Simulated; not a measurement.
# Al2Rb2O4, r2SCAN: a self-consistent calculation at fixed positions

Program: an electronic-structure code (development build), plane waves with its own PAW datasets. The cell is a known structure type with other elements put in, at an estimated volume, with no exact symmetry. It was generated, and needn't be a real material.

## Input

Lengths are in Å, energies in eV and positions fractional. Keys for the starting density, mixing and convergence are left out.

```yaml
crystal:
  lattice:
    - [0.03785041, 4.09334739, 4.10048114]
    - [4.2405715, -0.00609115, 4.1444227]
    - [4.25514153, 4.15185898, -0.02066118]
  atoms:
    - { symbol: Al, position: [0.125892, 0.125878, 0.118644] }
    - { symbol: Al, position: [0.866387, 0.88348, 0.865671] }
    - { symbol: Rb, position: [0.376656, 0.378475, 0.359584] }
    - { symbol: Rb, position: [0.626083, 0.607538, 0.636178] }
    - { symbol: O, position: [0.001216, 0.992678, 0.014135] }
    - { symbol: O, position: [0.503289, 0.996566, 0.013195] }
    - { symbol: O, position: [0.01137, 0.991586, 0.484429] }
    - { symbol: O, position: [0.00433, 0.507496, 0.981421] }
kpoints:
  mp_grid: { grid: [4, 4, 4], shift: [0.0, 0.5, 0.5] }
magnetization:
  spin_polarized: false
scf:
  occupations: { method: fermi_dirac, width: 0.1128 }
  lower_state_search: "off"
hamiltonian:
  pseudopotentials: { kind: paw }
  xc: r2scan
basis:
  ecutwfc: 500
```

## Result

- Free energy: -9922.1552 eV per cell, -1240.2694 eV per atom (its zero depends on the PAW datasets)
- Energy extrapolated to zero smearing: -9922.1552 eV per cell
- Valence electrons: 48
- k-points at the start of the run: 32
- Spin: not polarised

Electrons near each atom are the smooth valence density's integral over a sphere (radii in Å: Al 1.40, Rb 1.40, O 0.95). The spheres may overlap, only waves up to 11 Å⁻¹ are summed, and the values aren't ionic charges.

| Atom | Electrons |
|---|---|
| Al 1 | 4.09 |
| Al 2 | 3.74 |
| Rb 3 | 7.45 |
| Rb 4 | 7.45 |
| O 5 | 5.78 |
| O 6 | 5.82 |
| O 7 | 5.78 |
| O 8 | 5.77 |

Long-wave Fourier components of the smooth valence density, as the integral over the cell of the density times exp(-iG·r), in electrons:

| h k l | d, Å | Re | Im |
|---|---|---|---|
| 0 0 1 | 4.842 | 5.01 | -0.90 |
| 0 1 0 | 4.820 | 3.76 | 0.47 |
| 1 1 1 | 4.809 | -4.14 | -0.16 |
| 1 0 0 | 4.751 | 4.22 | -0.37 |
| 0 1 1 | 4.229 | -0.11 | -1.80 |
| 1 1 0 | 4.132 | 0.77 | 0.53 |
| 1 0 1 | 4.125 | -1.02 | 0.37 |
| 1 1 2 | 2.972 | -8.83 | -0.39 |
| 1 2 1 | 2.964 | -8.77 | -1.15 |
| 1 0 -1 | 2.947 | 8.72 | 0.03 |
| 0 1 -1 | 2.943 | 8.67 | 2.24 |
| 1 -1 0 | 2.934 | 8.63 | -1.08 |
| 2 1 1 | 2.897 | -8.53 | -1.23 |
| 1 2 2 | 2.548 | 12.3 | 2.00 |

This state isn't known to be the ground state.
